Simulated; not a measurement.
# As4Ti4, RPBE with spin-orbit coupling: a self-consistent calculation at fixed positions

Program: an electronic-structure code (development build), plane waves with its own PAW datasets. The cell is a crystal's, with a point defect. It was generated, and needn't be a real material.

## Input

Lengths are in Å, energies in eV and positions fractional. Keys for the starting density, mixing and convergence are left out.

```yaml
crystal:
  lattice:
    - [1.821699, 3.257511, 0.044522]
    - [-1.829147, 3.261812, 0.051351]
    - [-0.023014, 0.186529, 11.624905]
  atoms:
    - { symbol: As, position: [0.035582, 0.985939, 0.002022] }
    - { symbol: As, position: [0.064133, 0.016139, 0.501668] }
    - { symbol: As, position: [0.307347, 0.390489, 0.722736] }
    - { symbol: Ti, position: [0.622334, 0.677003, 0.247807] }
    - { symbol: Ti, position: [0.331035, 0.337959, 0.144778] }
    - { symbol: As, position: [0.679088, 0.694076, 0.618397] }
    - { symbol: Ti, position: [0.278275, 0.359764, 0.381035] }
    - { symbol: Ti, position: [0.734847, 0.622533, 0.889164] }
kpoints:
  mp_grid: { grid: [6, 6, 2], shift: [0.5, 0.0, 0.5] }
magnetization:
  noncollinear: true
  spin_orbit: true
scf:
  occupations: { method: methfessel_paxton, width: 0.0339 }
hamiltonian:
  pseudopotentials: { kind: paw_fr }
  xc: rpbe
basis:
  ecutwfc: 420
```

## Result

- Free energy: -29462.1025 eV per cell, -3682.7628 eV per atom (its zero depends on the PAW datasets)
- Energy extrapolated to zero smearing: -29462.1025 eV per cell
- Valence electrons: 108
- k-points at the start of the run: 36
- Spin: spinor wavefunctions, with every site's spin moment under 0.01 μB

Electrons near each atom are the smooth valence density's integral over a sphere (radii in Å: As 1.40, Ti 1.40). The spheres may overlap, only waves up to 11 Å⁻¹ are summed, and the values aren't ionic charges.

| Atom | Electrons |
|---|---|
| As 1 | 14.38 |
| As 2 | 14.52 |
| As 3 | 14.32 |
| Ti 4 | 11.24 |
| Ti 5 | 11.20 |
| As 6 | 14.39 |
| Ti 7 | 11.22 |
| Ti 8 | 10.89 |

Long-wave Fourier components of the smooth valence density, as its integral over the cell times exp(-iG·r), in electrons:

| h k l | d, Å | Re | Im |
|---|---|---|---|
| 0 0 1 | 11.621 | -5.53 | 2.99 |
| 0 0 2 | 5.810 | 4.84 | -8.09 |
| 0 0 3 | 3.874 | 5.60 | 5.00 |
| 1 1 0 | 3.259 | -7.05 | -4.74 |
| 0 1 0 | 3.188 | -8.58 | 2.62 |
| 1 0 0 | 3.182 | 0.44 | -8.24 |
| 1 1 1 | 3.163 | 5.93 | 0.00 |
| 1 1 -1 | 3.113 | 3.68 | 5.22 |
| 0 1 1 | 3.089 | -4.77 | -3.57 |
| 1 0 1 | 3.078 | -3.95 | 5.91 |
| 0 1 -1 | 3.060 | 6.45 | 4.34 |
| 1 0 -1 | 3.060 | 8.98 | 1.61 |
| 0 0 4 | 2.905 | 5.07 | 11.1 |
| 1 1 2 | 2.880 | 24.5 | -8.92 |

A later search on this cell and these settings reached a state 7.1 meV per atom lower, so the state above isn't the ground state.
